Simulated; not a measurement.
# Si4Ta4Ir4, r2SCAN with spin-orbit coupling: a self-consistent calculation at fixed positions

Program: an electronic-structure code (development build), plane waves with its own PAW datasets. The cell matches entry 7222613 of the Crystallography Open Database, at 1.026 times its volume per atom.

## Input

Lengths are in Å, energies in eV and positions fractional. Keys for the starting density, mixing and convergence are left out.

```yaml
crystal:
  lattice:
    - [6.43669, 0.0, 0.0]
    - [0.0, 3.81989, 0.0]
    - [0.0, 0.0, 7.331115]
  atoms:
    - { symbol: Si, position: [0.7327, 0.25, 0.3772] }
    - { symbol: Si, position: [0.7673, 0.75, 0.8772] }
    - { symbol: Si, position: [0.2327, 0.25, 0.1228] }
    - { symbol: Si, position: [0.2673, 0.75, 0.6228] }
    - { symbol: Ta, position: [0.97618, 0.25, 0.6721] }
    - { symbol: Ta, position: [0.52382, 0.75, 0.1721] }
    - { symbol: Ta, position: [0.47618, 0.25, 0.8279] }
    - { symbol: Ta, position: [0.02382, 0.75, 0.3279] }
    - { symbol: Ir, position: [0.35459, 0.25, 0.43558] }
    - { symbol: Ir, position: [0.14541, 0.75, 0.93558] }
    - { symbol: Ir, position: [0.85459, 0.25, 0.06442] }
    - { symbol: Ir, position: [0.64541, 0.75, 0.56442] }
kpoints:
  mp_grid: { grid: [3, 5, 3], shift: [0.5, 0.0, 0.5] }
magnetization:
  noncollinear: true
  spin_orbit: true
scf:
  occupations: { method: fermi_dirac, width: 0.0135 }
hamiltonian:
  pseudopotentials: { kind: paw_fr }
  xc: r2scan
basis:
  ecutwfc: 500
```

## Result

- Free energy: -89943.2448 eV per cell, -7495.2704 eV per atom (its zero depends on the PAW datasets)
- Energy extrapolated to zero smearing: -89943.2429 eV per cell
- Valence electrons: 136
- k-points at the start of the run: 12
- Spin: spinor wavefunctions, with every site's spin moment under 0.01 μB

Electrons near each atom are the smooth valence density's integral over a sphere (radii in Å: Si 1.40, Ta 1.40, Ir 1.40). The spheres may overlap, only waves up to 11 Å⁻¹ are summed, and the values aren't ionic charges.

| Atom | Electrons |
|---|---|
| Si 1 | 4.19 |
| Si 2 | 4.19 |
| Si 3 | 4.19 |
| Si 4 | 4.19 |
| Ta 5 | 11.13 |
| Ta 6 | 11.13 |
| Ta 7 | 11.13 |
| Ta 8 | 11.13 |
| Ir 9 | 16.37 |
| Ir 10 | 16.37 |
| Ir 11 | 16.37 |
| Ir 12 | 16.37 |

Long-wave Fourier components of the smooth valence density, as its integral over the cell times exp(-iG·r), in electrons:

| h k l | d, Å | Re | Im |
|---|---|---|---|
| 1 0 1 | 4.837 | 13.3 | 0.00 |
| 1 0 -1 | 4.837 | 13.3 | 0.00 |
| 0 0 2 | 3.666 | 14.9 | 0.00 |
| 0 1 1 | 3.388 | 4.65 | 0.00 |
| 0 1 -1 | 3.388 | -4.65 | 0.00 |
| 2 0 0 | 3.218 | 11.0 | 0.00 |
| 1 0 2 | 3.185 | 22.6 | 0.00 |
| 1 0 -2 | 3.185 | -22.6 | 0.00 |
| 1 1 1 | 2.998 | 24.1 | 0.00 |
| 1 1 -1 | 2.998 | 24.1 | 0.00 |
| 1 -1 1 | 2.998 | -24.1 | 0.00 |
| 1 -1 -1 | 2.998 | -24.1 | 0.00 |
| 2 0 1 | 2.947 | 7.72 | 0.00 |
| 2 0 -1 | 2.947 | -7.72 | 0.00 |

This state isn't known to be the ground state.
